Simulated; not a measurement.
# Se2Na4, r2SCAN: a self-consistent calculation at fixed positions

Program: an electronic-structure code (development build), plane waves with its own PAW datasets. The cell is a known structure type with other elements put in, at an estimated volume. It was generated, and needn't be a real material.

## Input

Lengths are in Å, energies in eV and positions fractional. Keys for the starting density, mixing and convergence are left out.

```yaml
crystal:
  lattice:
    - [4.609944, 0.0, 0.0]
    - [-2.304972, 3.992331, 0.0]
    - [0.0, 0.0, 6.055439]
  atoms:
    - { symbol: Se, position: [0.3333, 0.6667, 0.25] }
    - { symbol: Se, position: [0.6666, 0.3333, 0.75] }
    - { symbol: Na, position: [0.0, 0.0, 0.0] }
    - { symbol: Na, position: [0.0, 0.0, 0.5] }
    - { symbol: Na, position: [0.3333, 0.6667, 0.75] }
    - { symbol: Na, position: [0.6666, 0.3333, 0.25] }
kpoints:
  mp_grid: { grid: [5, 5, 3], shift: [0.0, 0.0, 0.5] }
magnetization:
  spin_polarized: false
scf:
  occupations: { method: fermi_dirac, width: 0.0728 }
  lower_state_search: "off"
hamiltonian:
  pseudopotentials: { kind: paw }
  xc: r2scan
basis:
  ecutwfc: 500
```

## Result

- Free energy: -16917.2830 eV per cell, -2819.5472 eV per atom (its zero depends on the PAW datasets)
- Energy extrapolated to zero smearing: -16917.2830 eV per cell
- Valence electrons: 68
- k-points at the start of the run: 18
- Spin: not polarised

Electrons near each atom are the smooth valence density's integral over a sphere (radii in Å: Se 1.40, Na 1.40). The spheres may overlap, only waves up to 11 Å⁻¹ are summed, and the values aren't ionic charges.

| Atom | Electrons |
|---|---|
| Se 1 | 15.18 |
| Se 2 | 15.18 |
| Na 3 | 8.34 |
| Na 4 | 8.34 |
| Na 5 | 8.52 |
| Na 6 | 8.52 |

Long-wave Fourier components of the smooth valence density, as the integral over the cell of the density times exp(-iG·r), in electrons:

| h k l | d, Å | Re | Im |
|---|---|---|---|
| 0 1 0 | 3.992 | -5.60 | 0.00 |
| 1 0 0 | 3.992 | -5.62 | -0.01 |
| 1 -1 0 | 3.992 | -5.62 | -0.01 |
| 0 1 1 | 3.333 | 8.34 | 0.00 |
| 0 1 -1 | 3.333 | -8.34 | 0.00 |
| 1 0 1 | 3.333 | -8.34 | 0.00 |
| 1 0 -1 | 3.333 | 8.34 | 0.00 |
| 1 -1 1 | 3.333 | 8.34 | 0.00 |
| 1 -1 -1 | 3.333 | -8.34 | 0.00 |
| 0 0 2 | 3.028 | -22.0 | 0.00 |
| 0 1 2 | 2.412 | 27.3 | 0.00 |
| 0 1 -2 | 2.412 | 27.3 | 0.00 |
| 1 0 2 | 2.412 | 27.3 | 0.00 |
| 1 0 -2 | 2.412 | 27.3 | 0.00 |

This state isn't known to be the ground state.
